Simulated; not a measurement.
# Bi8Th4, a composed functional: a self-consistent calculation at fixed positions

Program: an electronic-structure code (development build), plane waves with its own PAW datasets. The cell is strained, with displaced atoms. It was generated, and needn't be a real material.

## Input

Lengths are in Å, energies in eV and positions fractional. Keys for the starting density, mixing and convergence are left out.

```yaml
crystal:
  lattice:
    - [8.954549, -0.057954, -0.000419]
    - [-0.028977, 4.471426, -0.00955]
    - [4.476841, -0.048745, 9.227221]
  atoms:
    - { symbol: Bi, position: [0.982477, 0.894378, 0.015077] }
    - { symbol: Bi, position: [0.515571, 0.019473, 0.997216] }
    - { symbol: Bi, position: [0.265136, 0.434629, 0.97519] }
    - { symbol: Bi, position: [0.701258, 0.545267, 0.995726] }
    - { symbol: Bi, position: [0.427557, 0.012838, 0.664103] }
    - { symbol: Bi, position: [0.994938, 0.05668, 0.593034] }
    - { symbol: Bi, position: [0.339532, 0.424522, 0.358197] }
    - { symbol: Bi, position: [0.819442, 0.531499, 0.381584] }
    - { symbol: Th, position: [0.138572, 0.024784, 0.265394] }
    - { symbol: Th, position: [0.587644, 0.005959, 0.319249] }
    - { symbol: Th, position: [0.129964, 0.530629, 0.70776] }
    - { symbol: Th, position: [0.664493, 0.490066, 0.732652] }
kpoints:
  mp_grid: { grid: [3, 4, 2], shift: [0.0, 0.5, 0.0] }
magnetization:
  spin_polarized: false
scf:
  occupations: { method: gaussian, width: 0.017 }
  lower_state_search: "off"
hamiltonian:
  pseudopotentials: { kind: paw }
  xc: { exchange: slater, correlation: lyp }
basis:
  ecutwfc: 420
```

## Result

- Free energy: -146766.1315 eV per cell, -12230.5110 eV per atom (its zero depends on the PAW datasets)
- Energy extrapolated to zero smearing: -146766.1310 eV per cell
- Valence electrons: 168
- k-points at the start of the run: 12
- Spin: not polarised

Electrons near each atom are the smooth valence density's integral over a sphere (radii in Å: Bi 1.40, Th 1.40). The spheres may overlap, only waves up to 11 Å⁻¹ are summed, and the values aren't ionic charges.

| Atom | Electrons |
|---|---|
| Bi 1 | 12.89 |
| Bi 2 | 13.11 |
| Bi 3 | 12.94 |
| Bi 4 | 13.14 |
| Bi 5 | 13.01 |
| Bi 6 | 13.16 |
| Bi 7 | 13.20 |
| Bi 8 | 12.99 |
| Th 9 | 8.55 |
| Th 10 | 8.55 |
| Th 11 | 8.55 |
| Th 12 | 8.58 |

Long-wave Fourier components of the smooth valence density, as the integral over the cell of the density times exp(-iG·r), in electrons:

| h k l | d, Å | Re | Im |
|---|---|---|---|
| 0 0 1 | 9.227 | 8.17 | 1.43 |
| 1 0 0 | 8.056 | -5.82 | -3.58 |
| 1 0 1 | 8.055 | -6.61 | 2.53 |
| 1 0 -1 | 5.071 | -9.33 | 2.87 |
| 1 0 2 | 5.070 | -0.20 | -2.15 |
| 0 0 2 | 4.614 | 16.8 | 5.94 |
| 2 0 1 | 4.477 | 2.66 | -3.49 |
| 0 1 0 | 4.471 | -0.34 | -3.98 |
| 0 1 -1 | 4.030 | -1.62 | 6.13 |
| 2 0 0 | 4.028 | 5.63 | -0.51 |
| 2 0 2 | 4.028 | -2.14 | -17.2 |
| 0 1 1 | 4.017 | -2.34 | 11.3 |
| 1 -1 1 | 3.932 | 3.21 | -12.1 |
| 1 -1 0 | 3.926 | 13.2 | -13.9 |

This state isn't known to be the ground state.
